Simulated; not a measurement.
# Y13P6, a composed functional: a self-consistent calculation at fixed positions

Program: an electronic-structure code (development build), plane waves with its own PAW datasets. The system is an isolated atom, molecule or cluster in a periodic box.

## Input

Lengths are in Å, energies in eV and positions fractional. Keys for the starting density, mixing and convergence are left out.

```yaml
crystal:
  lattice:
    - [13.320754, 0.0, 0.0]
    - [0.0, 13.320754, 0.0]
    - [0.0, 0.0, 13.320754]
  atoms:
    - { symbol: "Y", position: [0.5, 0.300110311, 0.300110311] }
    - { symbol: "Y", position: [0.699889689, 0.5, 0.300110311] }
    - { symbol: "Y", position: [0.699889689, 0.300110311, 0.5] }
    - { symbol: "Y", position: [0.300110311, 0.5, 0.300110311] }
    - { symbol: "Y", position: [0.5, 0.699889689, 0.300110311] }
    - { symbol: "Y", position: [0.300110311, 0.300110311, 0.5] }
    - { symbol: "Y", position: [0.5, 0.5, 0.5] }
    - { symbol: P, position: [0.5, 0.5, 0.300110311] }
    - { symbol: "Y", position: [0.699889689, 0.699889689, 0.5] }
    - { symbol: "Y", position: [0.5, 0.300110311, 0.699889689] }
    - { symbol: P, position: [0.5, 0.300110311, 0.5] }
    - { symbol: "Y", position: [0.699889689, 0.5, 0.699889689] }
    - { symbol: P, position: [0.699889689, 0.5, 0.5] }
    - { symbol: "Y", position: [0.300110311, 0.699889689, 0.5] }
    - { symbol: "Y", position: [0.300110311, 0.5, 0.699889689] }
    - { symbol: P, position: [0.300110311, 0.5, 0.5] }
    - { symbol: "Y", position: [0.5, 0.699889689, 0.699889689] }
    - { symbol: P, position: [0.5, 0.699889689, 0.5] }
    - { symbol: P, position: [0.5, 0.5, 0.699889689] }
kpoints:
  mp_grid: { grid: [1, 1, 1], shift: [0.0, 0.0, 0.0] }
magnetization:
  spin_polarized: false
scf:
  occupations: { method: fermi_dirac }
  lower_state_search: "off"
hamiltonian:
  pseudopotentials: { kind: paw }
  xc:
    exchange: { pbe: { weight: 1.0, kappa: 0.674, mu: 0.2553 } }
    correlation: pbe
basis:
  ecutwfc: 420
```

## Result

- Free energy: -54831.7238 eV per cell, -2885.8802 eV per atom (its zero depends on the PAW datasets)
- Energy extrapolated to zero smearing: -54831.2753 eV per cell
- Valence electrons: 173
- k-points at the start of the run: 1
- Spin: not polarised

Electrons near each atom are the smooth valence density's integral over a sphere (radii in Å: Y 1.40, P 1.39). The spheres may overlap, only waves up to 11 Å⁻¹ are summed, and the values aren't ionic charges.

| Atom | Electrons |
|---|---|
| Y 1 | 8.87 |
| Y 2 | 8.87 |
| Y 3 | 8.87 |
| Y 4 | 8.87 |
| Y 5 | 8.87 |
| Y 6 | 8.87 |
| Y 7 | 9.20 |
| P 8 | 4.76 |
| Y 9 | 8.87 |
| Y 10 | 8.87 |
| P 11 | 4.76 |
| Y 12 | 8.87 |
| P 13 | 4.76 |
| Y 14 | 8.87 |
| Y 15 | 8.87 |
| P 16 | 4.76 |
| Y 17 | 8.87 |
| P 18 | 4.76 |
| P 19 | 4.76 |

Long-wave Fourier components of the smooth valence density, as its integral over the cell times exp(-iG·r), in electrons:

| h k l | d, Å | Re | Im |
|---|---|---|---|
| 0 0 1 | 13.321 | -101 | 0.00 |
| 0 1 0 | 13.321 | -101 | 0.00 |
| 1 0 0 | 13.321 | -101 | 0.00 |
| 0 1 1 | 9.419 | 54.0 | 0.00 |
| 0 1 -1 | 9.419 | 54.0 | 0.00 |
| 1 0 1 | 9.419 | 54.0 | 0.00 |
| 1 0 -1 | 9.419 | 54.0 | 0.00 |
| 1 1 0 | 9.419 | 54.0 | 0.00 |
| 1 -1 0 | 9.419 | 54.0 | 0.00 |
| 1 1 1 | 7.691 | -28.8 | 0.00 |
| 1 1 -1 | 7.691 | -28.8 | 0.00 |
| 1 -1 1 | 7.691 | -28.8 | 0.00 |
| 1 -1 -1 | 7.691 | -28.8 | 0.00 |
| 0 0 2 | 6.660 | -3.32 | 0.00 |

This state isn't known to be the ground state.
